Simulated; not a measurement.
# Ba3FeNb2O9, r2SCAN: a self-consistent calculation at fixed positions

Program: an electronic-structure code (development build), plane waves with its own PAW datasets. The cell is a known structure type with other elements put in, at an estimated volume. It was generated, and needn't be a real material.

## Input

Lengths are in Å, energies in eV and positions fractional. Keys for the starting density, mixing and convergence are left out.

```yaml
crystal:
  lattice:
    - [5.720867, 0.0, 0.0]
    - [-2.860433, 4.954418, 0.0]
    - [0.0, 0.0, 7.020648]
  atoms:
    - { symbol: Ba, position: [0.33333, 0.66667, 0.66814] }
    - { symbol: Ba, position: [0.66667, 0.33333, 0.33186] }
    - { symbol: Ba, position: [0.0, 0.0, 0.0] }
    - { symbol: Fe, position: [0.0, 0.0, 0.5] }
    - { symbol: Nb, position: [0.33333, 0.66667, 0.17921] }
    - { symbol: Nb, position: [0.66667, 0.33333, 0.82079] }
    - { symbol: O, position: [0.5, 0.0, 0.0] }
    - { symbol: O, position: [0.0, 0.5, 0.0] }
    - { symbol: O, position: [0.5, 0.5, 0.0] }
    - { symbol: O, position: [0.17061, 0.34122, 0.3257] }
    - { symbol: O, position: [0.65878, 0.82939, 0.3257] }
    - { symbol: O, position: [0.17061, 0.82939, 0.3257] }
    - { symbol: O, position: [0.34122, 0.17061, 0.6743] }
    - { symbol: O, position: [0.82939, 0.65878, 0.6743] }
    - { symbol: O, position: [0.82939, 0.17061, 0.6743] }
kpoints:
  mp_grid: { grid: [4, 4, 3], shift: [0.0, 0.0, 0.5] }
magnetization:
  spin_polarized: false
scf:
  occupations: { method: fermi_dirac }
  lower_state_search: "off"
hamiltonian:
  pseudopotentials: { kind: paw }
  xc: r2scan
basis:
  ecutwfc: 500
```

## Result

- Free energy: -36643.9933 eV per cell, -2442.9329 eV per atom (its zero depends on the PAW datasets)
- Energy extrapolated to zero smearing: -36643.9931 eV per cell
- Valence electrons: 126
- k-points at the start of the run: 9
- Spin: not polarised

Electrons near each atom are the smooth valence density's integral over a sphere (radii in Å: Ba 1.40, Fe 1.40, Nb 1.40, O 0.95). The spheres may overlap, only waves up to 11 Å⁻¹ are summed, and the values aren't ionic charges.

| Atom | Electrons |
|---|---|
| Ba 1 | 7.41 |
| Ba 2 | 7.41 |
| Ba 3 | 7.42 |
| Fe 4 | 15.72 |
| Nb 5 | 12.15 |
| Nb 6 | 12.15 |
| O 7 | 5.78 |
| O 8 | 5.78 |
| O 9 | 5.78 |
| O 10 | 5.77 |
| O 11 | 5.77 |
| O 12 | 5.77 |
| O 13 | 5.77 |
| O 14 | 5.77 |
| O 15 | 5.77 |

Long-wave Fourier components of the smooth valence density, as its integral over the cell times exp(-iG·r), in electrons:

| h k l | d, Å | Re | Im |
|---|---|---|---|
| 0 0 1 | 7.021 | -3.63 | 0.00 |
| 0 1 0 | 4.954 | 3.18 | 0.00 |
| 1 0 0 | 4.954 | 3.18 | 0.00 |
| 1 -1 0 | 4.954 | 3.18 | 0.00 |
| 0 1 1 | 4.048 | -2.01 | 0.00 |
| 0 1 -1 | 4.048 | -29.9 | 0.00 |
| 1 0 1 | 4.048 | -29.9 | 0.00 |
| 1 0 -1 | 4.048 | -2.01 | 0.00 |
| 1 -1 1 | 4.048 | -2.01 | 0.00 |
| 1 -1 -1 | 4.048 | -29.9 | 0.00 |
| 0 0 2 | 3.510 | 0.04 | 0.00 |
| 0 1 2 | 2.864 | 19.8 | 0.00 |
| 0 1 -2 | 2.864 | 6.78 | 0.00 |
| 1 0 2 | 2.864 | 6.78 | 0.00 |

This state isn't known to be the ground state.
